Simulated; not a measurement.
# Li8Br4Cl4, r2SCAN: a self-consistent calculation at fixed positions

Program: an electronic-structure code (development build), plane waves with its own PAW datasets. The cell is a known structure type with other elements put in, at an estimated volume, with no exact symmetry. It was generated, and needn't be a real material.

## Input

Lengths are in Å, energies in eV and positions fractional. Keys for the starting density, mixing and convergence are left out.

```yaml
crystal:
  lattice:
    - [7.1074731, -0.09740734, -0.07256704]
    - [-0.11340957, 7.69595887, 0.07009889]
    - [-0.07786074, 0.06459074, 7.14136392]
  atoms:
    - { symbol: Li, position: [0.356656, 0.366513, 0.043166] }
    - { symbol: Li, position: [0.175824, 0.117346, 0.615084] }
    - { symbol: Li, position: [0.121038, 0.646289, 0.558319] }
    - { symbol: Li, position: [0.320227, 0.880501, 0.11021] }
    - { symbol: Li, position: [0.86454, 0.180164, 0.967934] }
    - { symbol: Li, position: [0.689452, 0.387569, 0.400709] }
    - { symbol: Li, position: [0.632706, 0.864031, 0.469893] }
    - { symbol: Li, position: [0.793045, 0.587038, 0.884342] }
    - { symbol: Br, position: [0.193925, 0.641709, 0.908653] }
    - { symbol: Br, position: [0.261771, 0.376886, 0.381815] }
    - { symbol: Br, position: [0.735007, 0.895939, 0.087728] }
    - { symbol: Br, position: [0.784799, 0.127449, 0.581409] }
    - { symbol: Cl, position: [0.203379, 0.116907, 0.933646] }
    - { symbol: Cl, position: [0.292164, 0.872797, 0.433855] }
    - { symbol: Cl, position: [0.706688, 0.376857, 0.064422] }
    - { symbol: Cl, position: [0.774763, 0.60947, 0.569108] }
kpoints:
  mp_grid: { grid: [3, 3, 3], shift: [0.0, 0.5, 0.0] }
magnetization:
  spin_polarized: false
scf:
  occupations: { method: gaussian, width: 0.0698 }
  lower_state_search: "off"
hamiltonian:
  pseudopotentials: { kind: paw }
  xc: r2scan
basis:
  ecutwfc: 500
```

## Result

- Free energy: -17175.7687 eV per cell, -1073.4855 eV per atom (its zero depends on the PAW datasets)
- Energy extrapolated to zero smearing: -17175.7687 eV per cell
- Valence electrons: 80
- k-points at the start of the run: 14
- Spin: not polarised

Electrons near each atom are the smooth valence density's integral over a sphere (radii in Å: Li 1.40, Br 1.40, Cl 1.28). The spheres may overlap, only waves up to 11 Å⁻¹ are summed, and the values aren't ionic charges.

| Atom | Electrons |
|---|---|
| Li 1 | 2.72 |
| Li 2 | 2.66 |
| Li 3 | 2.73 |
| Li 4 | 2.72 |
| Li 5 | 3.01 |
| Li 6 | 2.85 |
| Li 7 | 2.75 |
| Li 8 | 2.91 |
| Br 9 | 6.15 |
| Br 10 | 6.13 |
| Br 11 | 6.11 |
| Br 12 | 6.15 |
| Cl 13 | 6.29 |
| Cl 14 | 6.28 |
| Cl 15 | 6.34 |
| Cl 16 | 6.31 |

Long-wave Fourier components of the smooth valence density, as its integral over the cell times exp(-iG·r), in electrons:

| h k l | d, Å | Re | Im |
|---|---|---|---|
| 0 1 0 | 7.693 | -0.20 | -0.86 |
| 0 0 1 | 7.139 | 0.56 | -0.37 |
| 1 0 0 | 7.104 | 1.90 | 0.68 |
| 1 -1 0 | 5.294 | -1.86 | -3.09 |
| 0 1 1 | 5.280 | -0.96 | -4.54 |
| 0 1 -1 | 5.187 | 1.26 | -4.14 |
| 1 1 0 | 5.147 | 1.55 | -4.31 |
| 1 0 -1 | 5.089 | 1.77 | -8.63 |
| 1 0 1 | 4.984 | -0.21 | 7.25 |
| 1 -1 -1 | 4.310 | 0.47 | -1.05 |
| 1 -1 1 | 4.197 | 4.35 | -0.82 |
| 1 1 -1 | 4.182 | 1.18 | 1.51 |
| 1 1 1 | 4.169 | 4.56 | 0.95 |
| 0 2 0 | 3.846 | 0.84 | 0.74 |

This state isn't known to be the ground state.
